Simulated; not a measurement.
# PbTiO3, PBEsol: a self-consistent calculation at fixed positions

Program: an electronic-structure code (development build), plane waves with its own PAW datasets. The cell matches entry 2107522 of the Crystallography Open Database, at 1.000 times its volume per atom.

## Input

Lengths are in Å, energies in eV and positions fractional. Keys for the starting density, mixing and convergence are left out.

```yaml
crystal:
  lattice:
    - [3.90400602, 0.0, 0.0]
    - [0.0, 3.90400602, 0.0]
    - [0.0, 0.0, 4.14038822]
  atoms:
    - { symbol: Pb, position: [0.0, 0.0, 0.0] }
    - { symbol: Ti, position: [0.5, 0.5, 0.5368] }
    - { symbol: O, position: [0.5, 0.5, 0.11] }
    - { symbol: O, position: [0.5, 0.0, 0.609] }
    - { symbol: O, position: [0.0, 0.5, 0.609] }
kpoints:
  mp_grid: { grid: [5, 5, 4], shift: [0.5, 0.5, 0.5] }
magnetization:
  spin_polarized: false
scf:
  occupations: { method: fermi_dirac }
  lower_state_search: "off"
hamiltonian:
  pseudopotentials: { kind: paw }
  xc: pbesol
basis:
  ecutwfc: 420
```

## Result

- Free energy: -15915.5834 eV per cell, -3183.1167 eV per atom (its zero depends on the PAW datasets)
- Energy extrapolated to zero smearing: -15915.5834 eV per cell
- Valence electrons: 44
- k-points at the start of the run: 12
- Spin: not polarised

Electrons near each atom are the smooth valence density's integral over a sphere (radii in Å: Pb 1.40, Ti 1.40, O 0.95). The spheres may overlap, only waves up to 11 Å⁻¹ are summed, and the values aren't ionic charges.

| Atom | Electrons |
|---|---|
| Pb 1 | 11.83 |
| Ti 2 | 12.09 |
| O 3 | 5.68 |
| O 4 | 5.68 |
| O 5 | 5.68 |

Long-wave Fourier components of the smooth valence density, as its integral over the cell times exp(-iG·r), in electrons:

| h k l | d, Å | Re | Im |
|---|---|---|---|
| 0 0 1 | 4.140 | -2.99 | 5.23 |
| 0 1 0 | 3.904 | -4.33 | 0.00 |
| 1 0 0 | 3.904 | -4.33 | 0.00 |
| 0 1 1 | 2.840 | 10.4 | 1.18 |
| 0 1 -1 | 2.840 | 10.4 | -1.18 |
| 1 0 1 | 2.840 | 10.4 | 1.18 |
| 1 0 -1 | 2.840 | 10.4 | -1.18 |
| 1 1 0 | 2.760 | 9.25 | 0.00 |
| 1 -1 0 | 2.760 | 9.25 | 0.00 |
| 1 1 1 | 2.297 | 8.19 | -5.58 |
| 1 1 -1 | 2.297 | 8.19 | 5.58 |
| 1 -1 1 | 2.297 | 8.19 | -5.58 |
| 1 -1 -1 | 2.297 | 8.19 | 5.58 |
| 0 0 2 | 2.070 | 10.8 | -11.6 |

This state isn't known to be the ground state.
